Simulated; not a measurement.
# RuCl, PBE: a self-consistent calculation at fixed positions

Program: an electronic-structure code (development build), plane waves with its own PAW datasets. The cell is a known structure type with other elements put in, at an estimated volume. It was generated, and needn't be a real material.

## Input

Lengths are in Å, energies in eV and positions fractional. Keys for the starting density, mixing and convergence are left out.

```yaml
crystal:
  lattice:
    - [0.0, 2.694708, 2.694708]
    - [2.694708, 0.0, 2.694708]
    - [2.694708, 2.694708, 0.0]
  atoms:
    - { symbol: Ru, position: [0.5, 0.5, 0.5] }
    - { symbol: Cl, position: [0.0, 0.0, 0.0] }
kpoints:
  mp_grid: { grid: [6, 6, 6], shift: [0.0, 0.0, 0.0] }
magnetization:
  spin_polarized: false
scf:
  occupations: { method: fermi_dirac }
  lower_state_search: "off"
hamiltonian:
  pseudopotentials: { kind: paw }
  xc: pbe
basis:
  ecutwfc: 420
```

## Result

- Free energy: -6955.6952 eV per cell, -3477.8476 eV per atom (its zero depends on the PAW datasets)
- Energy extrapolated to zero smearing: -6955.6019 eV per cell
- Valence electrons: 23
- k-points at the start of the run: 16
- Spin: not polarised

Electrons near each atom are the smooth valence density's integral over a sphere (radii in Å: Ru 1.40, Cl 1.28). The spheres may overlap, only waves up to 11 Å⁻¹ are summed, and the values aren't ionic charges.

| Atom | Electrons |
|---|---|
| Ru 1 | 14.70 |
| Cl 2 | 6.21 |

Long-wave Fourier components of the smooth valence density, as its integral over the cell times exp(-iG·r), in electrons:

| h k l | d, Å | Re | Im |
|---|---|---|---|
| 0 0 1 | 3.112 | -6.39 | 0.00 |
| 0 1 0 | 3.112 | -6.39 | 0.00 |
| 1 0 0 | 3.112 | -6.39 | 0.00 |
| 1 1 1 | 3.112 | -6.39 | 0.00 |
| 0 1 1 | 2.695 | 11.6 | 0.00 |
| 1 0 1 | 2.695 | 11.6 | 0.00 |
| 1 1 0 | 2.695 | 11.6 | 0.00 |
| 0 1 -1 | 1.905 | 6.57 | 0.00 |
| 1 0 -1 | 1.905 | 6.57 | 0.00 |
| 1 1 2 | 1.905 | 6.57 | 0.00 |
| 1 -1 0 | 1.905 | 6.57 | 0.00 |
| 1 2 1 | 1.905 | 6.57 | 0.00 |
| 2 1 1 | 1.905 | 6.57 | 0.00 |
| 0 1 2 | 1.625 | -3.38 | 0.00 |

This state isn't known to be the ground state.
